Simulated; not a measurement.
# As2Ca2Be2, r2SCANh: a self-consistent calculation at fixed positions

Program: an electronic-structure code (development build), plane waves with its own PAW datasets. The cell is a known structure type with other elements put in, at an estimated volume. It was generated, and needn't be a real material.

## Input

Lengths are in Å, energies in eV and positions fractional. Keys for the starting density, mixing and convergence are left out.

```yaml
crystal:
  lattice:
    - [4.182463, 0.0, 0.0]
    - [0.0, 4.182463, 0.0]
    - [0.0, 0.0, 6.938047]
  atoms:
    - { symbol: As, position: [0.0, 0.5, 0.7783] }
    - { symbol: As, position: [0.5, 0.0, 0.2217] }
    - { symbol: Ca, position: [0.0, 0.5, 0.353] }
    - { symbol: Ca, position: [0.5, 0.0, 0.647] }
    - { symbol: Be, position: [0.0, 0.0, 0.0] }
    - { symbol: Be, position: [0.5, 0.5, 0.0] }
kpoints:
  mp_grid: { grid: [3, 3, 2], shift: [0, 0, 0] }
magnetization:
  spin_polarized: false
scf:
  occupations: { method: fermi_dirac, width: 0.055 }
hamiltonian:
  pseudopotentials: { kind: paw }
  xc: r2scanh
basis:
  ecutwfc: 500
```

## Result

The hybrid ran on the mesh above. Its free energy and density were then corrected to a 4×4×3 mesh, by adding the change that an r2SCAN run showed between the two meshes.

- Free energy: -13560.5758 eV per cell, -2260.0960 eV per atom (its zero depends on the PAW datasets)
- Valence electrons: 54
- k-points at the start of the run: 6
- Spin: not polarised

Electrons near each atom are the smooth valence density's integral over a sphere (radii in Å: As 1.40, Ca 1.40, Be 1.31). The spheres may overlap, only waves up to 11 Å⁻¹ are summed, and the values aren't ionic charges.

| Atom | Electrons |
|---|---|
| As 1 | 14.12 |
| As 2 | 14.12 |
| Ca 3 | 8.47 |
| Ca 4 | 8.47 |
| Be 5 | 1.49 |
| Be 6 | 1.49 |

Long-wave Fourier components of the smooth valence density, as its integral over the cell times exp(-iG·r), in electrons:

| h k l | d, Å | Re | Im |
|---|---|---|---|
| 0 0 1 | 6.938 | -2.52 | 0.00 |
| 0 1 1 | 3.582 | 0.00 | -11.9 |
| 0 1 -1 | 3.582 | 0.00 | 11.9 |
| 1 0 1 | 3.582 | 0.00 | 11.9 |
| 1 0 -1 | 3.582 | 0.00 | -11.9 |
| 0 0 2 | 3.469 | -22.6 | 0.00 |
| 1 1 0 | 2.957 | -30.0 | 0.00 |
| 1 -1 0 | 2.957 | -30.0 | 0.00 |
| 1 1 1 | 2.721 | 3.50 | 0.00 |
| 1 1 -1 | 2.721 | 3.50 | 0.00 |
| 1 -1 1 | 2.721 | 3.50 | 0.00 |
| 1 -1 -1 | 2.721 | 3.50 | 0.00 |
| 0 1 2 | 2.670 | 0.00 | -16.1 |
| 0 1 -2 | 2.670 | 0.00 | 16.1 |

This state isn't known to be the ground state.
